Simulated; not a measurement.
# Se4Yb2, r2SCAN: a self-consistent calculation at fixed positions

Program: an electronic-structure code (development build), plane waves with its own PAW datasets. The cell is a known structure type with other elements put in, at an estimated volume. It was generated, and needn't be a real material.

## Input

Lengths are in Å, energies in eV and positions fractional. Keys for the starting density, mixing and convergence are left out.

```yaml
crystal:
  lattice:
    - [0.0, 4.968352, 0.0]
    - [4.873249, -2.484176, 0.0]
    - [-0.388648, 2.484176, -8.297566]
  atoms:
    - { symbol: Se, position: [0.807, 0.8, 0.48] }
    - { symbol: Se, position: [0.487, 0.7, 0.02] }
    - { symbol: Se, position: [0.193, 0.2, 0.52] }
    - { symbol: Se, position: [0.513, 0.3, 0.98] }
    - { symbol: Yb, position: [0.1442, 0.75, 0.75] }
    - { symbol: Yb, position: [0.8558, 0.25, 0.25] }
kpoints:
  mp_grid: { grid: [4, 4, 2], shift: [0.0, 0.0, 0.5] }
magnetization:
  spin_polarized: false
scf:
  occupations: { method: fermi_dirac }
  lower_state_search: "off"
hamiltonian:
  pseudopotentials: { kind: paw }
  xc: r2scan
total_charge: 2
basis:
  ecutwfc: 500
```

## Result

- Free energy: -49543.9842 eV per cell, -8257.3307 eV per atom (its zero depends on the PAW datasets)
- Energy extrapolated to zero smearing: -49543.7887 eV per cell
- Valence electrons: 110
- k-points at the start of the run: 16
- Spin: not polarised

Electrons near each atom are the smooth valence density's integral over a sphere (radii in Å: Se 1.40, Yb 1.40). The spheres may overlap, only waves up to 11 Å⁻¹ are summed, and the values aren't ionic charges.

| Atom | Electrons |
|---|---|
| Se 1 | 14.96 |
| Se 2 | 14.96 |
| Se 3 | 14.96 |
| Se 4 | 14.96 |
| Yb 5 | 21.63 |
| Yb 6 | 21.63 |

Long-wave Fourier components of the smooth valence density, as its integral over the cell times exp(-iG·r), in electrons:

| h k l | d, Å | Re | Im |
|---|---|---|---|
| 1 0 0 | 4.299 | 6.88 | 0.00 |
| 1 -1 1 | 4.299 | 6.88 | 0.00 |
| 0 1 -1 | 4.287 | 16.2 | 0.00 |
| 1 0 1 | 4.253 | -1.68 | 0.00 |
| 1 -1 0 | 4.253 | 1.68 | 0.00 |
| 0 0 2 | 4.149 | 11.7 | 0.00 |
| 0 1 1 | 4.115 | -47.3 | 0.00 |
| 1 -1 2 | 3.492 | 61.9 | 0.00 |
| 1 0 -1 | 3.492 | -61.9 | 0.00 |
| 1 0 2 | 3.420 | -42.1 | 0.00 |
| 1 -1 -1 | 3.420 | -42.1 | 0.00 |
| 1 1 0 | 2.698 | 16.0 | 0.00 |
| 1 -2 1 | 2.698 | -16.0 | 0.00 |
| 1 0 -2 | 2.683 | -26.3 | 0.00 |

This state isn't known to be the ground state.
